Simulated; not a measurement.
# K2CsAlF6, Hartree-Fock: a self-consistent calculation at fixed positions

Program: an electronic-structure code (development build), plane waves with its own PAW datasets. The cell is a known structure type with other elements put in, at an estimated volume. It was generated, and needn't be a real material.

## Input

Lengths are in Å, energies in eV and positions fractional. Keys for the starting density, mixing and convergence are left out.

```yaml
crystal:
  lattice:
    - [0.0, 4.275793, 4.275793]
    - [4.275793, 0.0, 4.275793]
    - [4.275793, 4.275793, 0.0]
  atoms:
    - { symbol: K, position: [0.25, 0.25, 0.25] }
    - { symbol: K, position: [0.75, 0.75, 0.75] }
    - { symbol: Cs, position: [0.5, 0.5, 0.5] }
    - { symbol: Al, position: [0.0, 0.0, 0.0] }
    - { symbol: F, position: [0.7775, 0.2225, 0.2225] }
    - { symbol: F, position: [0.2225, 0.7775, 0.2225] }
    - { symbol: F, position: [0.2225, 0.7775, 0.7775] }
    - { symbol: F, position: [0.7775, 0.2225, 0.7775] }
    - { symbol: F, position: [0.2225, 0.2225, 0.7775] }
    - { symbol: F, position: [0.7775, 0.7775, 0.2225] }
kpoints:
  mp_grid: { grid: [2, 2, 2], shift: [0, 0, 0] }
magnetization:
  spin_polarized: false
scf:
  occupations: { method: methfessel_paxton, width: 0.042 }
hamiltonian:
  pseudopotentials: { kind: paw }
  xc: hf
basis:
  ecutwfc: 420
```

## Result

The hybrid ran on the mesh above. Its free energy and density were then corrected to a 4×4×4 mesh, by adding the change that a PBE run showed between the two meshes.

- Free energy: -13985.6723 eV per cell, -1398.5672 eV per atom (its zero depends on the PAW datasets)
- Valence electrons: 72
- k-points at the start of the run: 3
- Spin: not polarised

Electrons near each atom are the smooth valence density's integral over a sphere (radii in Å: K 1.40, Cs 1.40, Al 1.40, F 0.96). The spheres may overlap, only waves up to 11 Å⁻¹ are summed, and the values aren't ionic charges.

| Atom | Electrons |
|---|---|
| K 1 | 7.79 |
| K 2 | 7.79 |
| Cs 3 | 7.00 |
| Al 4 | 3.33 |
| F 5 | 6.88 |
| F 6 | 6.88 |
| F 7 | 6.88 |
| F 8 | 6.88 |
| F 9 | 6.88 |
| F 10 | 6.88 |

Long-wave Fourier components of the smooth valence density, as its integral over the cell times exp(-iG·r), in electrons:

| h k l | d, Å | Re | Im |
|---|---|---|---|
| 0 0 1 | 4.937 | 2.19 | 0.00 |
| 0 1 0 | 4.937 | 2.19 | 0.00 |
| 1 0 0 | 4.937 | 2.19 | 0.00 |
| 1 1 1 | 4.937 | 2.19 | 0.00 |
| 0 1 1 | 4.276 | 6.90 | 0.00 |
| 1 0 1 | 4.276 | 6.90 | 0.00 |
| 1 1 0 | 4.276 | 6.90 | 0.00 |
| 0 1 -1 | 3.023 | 3.66 | 0.00 |
| 1 0 -1 | 3.023 | 3.66 | 0.00 |
| 1 1 2 | 3.023 | 3.66 | 0.00 |
| 1 2 1 | 3.023 | 3.66 | 0.00 |
| 1 -1 0 | 3.023 | 3.66 | 0.00 |
| 2 1 1 | 3.023 | 3.66 | 0.00 |
| 0 1 2 | 2.578 | -3.55 | 0.00 |

This state isn't known to be the ground state.
